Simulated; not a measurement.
# Rh4B4, LDA: a self-consistent calculation at fixed positions

Program: an electronic-structure code (development build), plane waves with its own PAW datasets. The cell is a known structure type with other elements put in, at an estimated volume. It was generated, and needn't be a real material.

## Input

Lengths are in Å, energies in eV and positions fractional. Keys for the starting density, mixing and convergence are left out.

```yaml
crystal:
  lattice:
    - [4.65678064, 0.0, 0.0]
    - [0.0, 3.01164656, 0.0]
    - [0.0, 0.0, 4.93158039]
  atoms:
    - { symbol: Rh, position: [0.0053, 0.25, 0.1942], spin: 1, spin_axis: [0.45331, -0.47796, -0.75237] }
    - { symbol: Rh, position: [0.4947, 0.75, 0.6942], spin: 1, spin_axis: [-0.15468, -0.98201, 0.10832] }
    - { symbol: Rh, position: [0.5053, 0.25, 0.3058], spin: 1, spin_axis: [0.43309, -0.65438, -0.61986] }
    - { symbol: Rh, position: [0.9947, 0.75, 0.8058], spin: 1, spin_axis: [-0.03188, -0.50688, -0.86143] }
    - { symbol: B, position: [0.1949, 0.25, 0.5915] }
    - { symbol: B, position: [0.3051, 0.75, 0.0915] }
    - { symbol: B, position: [0.6949, 0.25, 0.9085] }
    - { symbol: B, position: [0.8051, 0.75, 0.4085] }
kpoints:
  mp_grid: { grid: [4, 6, 4], shift: [0.5, 0.5, 0.5] }
magnetization:
  noncollinear: true
  spin_orbit: false
scf:
  occupations: { method: gaussian, width: 0.0845 }
hamiltonian:
  pseudopotentials: { kind: paw }
  xc: lda
basis:
  ecutwfc: 420
```

## Result

- Free energy: -25709.8079 eV per cell, -3213.7260 eV per atom (its zero depends on the PAW datasets)
- Energy extrapolated to zero smearing: -25709.8021 eV per cell
- Valence electrons: 80
- k-points at the start of the run: 48
- Spin: spinor wavefunctions, with every site's spin moment under 0.01 μB

Electrons near each atom are the smooth valence density's integral over a sphere (radii in Å: Rh 1.40, B 1.15). The spheres may overlap, only waves up to 11 Å⁻¹ are summed, and the values aren't ionic charges.

| Atom | Electrons |
|---|---|
| Rh 1 | 17.67 |
| Rh 2 | 17.67 |
| Rh 3 | 17.67 |
| Rh 4 | 17.67 |
| B 5 | 3.52 |
| B 6 | 3.52 |
| B 7 | 3.52 |
| B 8 | 3.52 |

Long-wave Fourier components of the smooth valence density, as the integral over the cell of the density times exp(-iG·r), in electrons:

| h k l | d, Å | Re | Im |
|---|---|---|---|
| 1 0 1 | 3.386 | 14.2 | 0.00 |
| 1 0 -1 | 3.386 | 14.2 | 0.00 |
| 0 1 1 | 2.570 | -32.4 | 0.00 |
| 0 1 -1 | 2.570 | 32.4 | 0.00 |
| 0 0 2 | 2.466 | -25.4 | 0.00 |
| 2 0 0 | 2.328 | 30.2 | 0.00 |
| 1 1 1 | 2.250 | 2.02 | 0.00 |
| 1 1 -1 | 2.250 | 2.02 | 0.00 |
| 1 -1 1 | 2.250 | -2.02 | 0.00 |
| 1 -1 -1 | 2.250 | -2.02 | 0.00 |
| 1 0 2 | 2.179 | -2.93 | 0.00 |
| 1 0 -2 | 2.179 | 2.93 | 0.00 |
| 2 0 1 | 2.106 | -0.89 | 0.00 |
| 2 0 -1 | 2.106 | 0.89 | 0.00 |

This state isn't known to be the ground state.
